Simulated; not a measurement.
# Sn3Co, a composed functional: a self-consistent calculation at fixed positions

Program: an electronic-structure code (development build), plane waves with its own PAW datasets. The cell is a known structure type with other elements put in, at an estimated volume. It was generated, and needn't be a real material.

## Input

Lengths are in Å, energies in eV and positions fractional. Keys for the starting density, mixing and convergence are left out.

```yaml
crystal:
  lattice:
    - [4.44074, 0.0, 0.0]
    - [0.0, 4.44074, 0.0]
    - [0.0, 0.0, 4.44074]
  atoms:
    - { symbol: Sn, position: [0.0, 0.5, 0.5] }
    - { symbol: Sn, position: [0.5, 0.0, 0.5] }
    - { symbol: Sn, position: [0.5, 0.5, 0.0] }
    - { symbol: Co, position: [0.0, 0.0, 0.0] }
kpoints:
  mp_grid: { grid: [3, 3, 3], shift: [0, 0, 0] }
magnetization:
  spin_polarized: false
scf:
  occupations: { method: gaussian, width: 0.0656 }
hamiltonian:
  pseudopotentials: { kind: paw }
  xc:
    exchange: pbe
    correlation: pbe
    exx: { coeff: 0.207, omega: 0.234 }
basis:
  ecutwfc: 420
```

## Result

The hybrid ran on the mesh above. Its free energy and density were then corrected to a 4×4×4 mesh, by adding the change that a PBE run showed between the two meshes.

- Free energy: -23204.3698 eV per cell, -5801.0924 eV per atom (its zero depends on the PAW datasets)
- Valence electrons: 59
- k-points at the start of the run: 4
- Spin: not polarised

Electrons near each atom are the smooth valence density's integral over a sphere (radii in Å: Sn 1.40, Co 1.39). The spheres may overlap, only waves up to 11 Å⁻¹ are summed, and the values aren't ionic charges.

| Atom | Electrons |
|---|---|
| Sn 1 | 12.25 |
| Sn 2 | 12.25 |
| Sn 3 | 12.25 |
| Co 4 | 16.20 |

Long-wave Fourier components of the smooth valence density, as its integral over the cell times exp(-iG·r), in electrons:

| h k l | d, Å | Re | Im |
|---|---|---|---|
| 0 0 1 | 4.441 | 4.16 | 0.00 |
| 0 1 0 | 4.441 | 4.16 | 0.00 |
| 1 0 0 | 4.441 | 4.16 | 0.00 |
| 0 1 1 | 3.140 | 4.48 | 0.00 |
| 0 1 -1 | 3.140 | 4.48 | 0.00 |
| 1 0 1 | 3.140 | 4.48 | 0.00 |
| 1 0 -1 | 3.140 | 4.48 | 0.00 |
| 1 1 0 | 3.140 | 4.48 | 0.00 |
| 1 -1 0 | 3.140 | 4.48 | 0.00 |
| 1 1 1 | 2.564 | 32.5 | 0.00 |
| 1 1 -1 | 2.564 | 32.5 | 0.00 |
| 1 -1 1 | 2.564 | 32.5 | 0.00 |
| 1 -1 -1 | 2.564 | 32.5 | 0.00 |
| 0 0 2 | 2.220 | 28.3 | 0.00 |

This state isn't known to be the ground state.
